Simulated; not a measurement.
# Si2Ru2ErTe2Au2Na2, a composed functional: a self-consistent calculation at fixed positions

Program: an electronic-structure code (development build), plane waves with its own PAW datasets. The cell is a stack of two films. It was generated, and needn't be a real material.

## Input

Lengths are in Å, energies in eV and positions fractional. Keys for the starting density, mixing and convergence are left out.

```yaml
crystal:
  lattice:
    - [4.960567, 0.119894, -0.04569]
    - [-1.888754, -4.015527, 0.001123]
    - [-0.109396, 0.049043, 11.504544]
  atoms:
    - { symbol: Si, position: [0.033025, 0.261508, 0.294344] }
    - { symbol: Si, position: [0.312926, 0.911466, 0.024182] }
    - { symbol: Ru, position: [0.141179, 0.343697, 0.081165] }
    - { symbol: Ru, position: [0.282813, 0.873413, 0.23403] }
    - { symbol: Er, position: [0.717524, 0.638904, 0.155861] }
    - { symbol: Te, position: [0.919215, 0.455945, 0.736041] }
    - { symbol: Te, position: [0.24659, 0.098834, 0.421462] }
    - { symbol: Au, position: [0.887445, 0.43709, 0.430821] }
    - { symbol: Au, position: [0.238392, 0.117263, 0.766669] }
    - { symbol: Na, position: [0.594502, 0.76521, 0.905201] }
    - { symbol: Na, position: [0.528949, 0.747737, 0.597978] }
kpoints:
  mp_grid: { grid: [4, 5, 2], shift: [0.0, 0.5, 0.5] }
magnetization:
  spin_polarized: false
scf:
  occupations: { method: gaussian, width: 0.0295 }
  lower_state_search: standard
hamiltonian:
  pseudopotentials: { kind: paw }
  xc: { exchange: r2scan, correlation: pbesol }
basis:
  ecutwfc: 500
```

## Result

- Free energy: -68528.6453 eV per cell, -6229.8768 eV per atom (its zero depends on the PAW datasets)
- Energy extrapolated to zero smearing: -68528.6385 eV per cell
- Valence electrons: 150
- k-points at the start of the run: 20
- Spin: not polarised

Electrons near each atom are the smooth valence density's integral over a sphere (radii in Å: Si 1.40, Ru 1.40, Er 1.40, Te 1.40, Au 1.40, Na 1.40). The spheres may overlap, only waves up to 11 Å⁻¹ are summed, and the values aren't ionic charges.

| Atom | Electrons |
|---|---|
| Si 1 | 4.82 |
| Si 2 | 3.60 |
| Ru 3 | 15.30 |
| Ru 4 | 15.52 |
| Er 5 | 20.16 |
| Te 6 | 14.20 |
| Te 7 | 14.66 |
| Au 8 | 18.22 |
| Au 9 | 17.87 |
| Na 10 | 8.52 |
| Na 11 | 8.23 |

Long-wave Fourier components of the smooth valence density, as its integral over the cell times exp(-iG·r), in electrons:

| h k l | d, Å | Re | Im |
|---|---|---|---|
| 0 0 1 | 11.503 | 0.11 | -16.1 |
| 0 0 2 | 5.751 | -19.0 | -6.92 |
| 1 0 0 | 4.437 | 13.0 | -13.4 |
| 1 0 -1 | 4.169 | -7.95 | 1.50 |
| 1 0 1 | 4.111 | -6.19 | -1.10 |
| 1 -1 0 | 3.969 | 4.31 | -14.7 |
| 0 1 0 | 3.969 | -11.4 | 0.29 |
| 0 0 3 | 3.834 | -21.9 | -38.2 |
| 1 -1 -1 | 3.763 | 25.5 | 13.3 |
| 0 1 -1 | 3.762 | -14.2 | 6.18 |
| 0 1 1 | 3.741 | 8.43 | 15.5 |
| 1 -1 1 | 3.741 | 11.1 | 13.8 |
| 1 0 -2 | 3.549 | -11.1 | 2.47 |
| 1 0 2 | 3.479 | 5.20 | 14.5 |

This state isn't known to be the ground state.
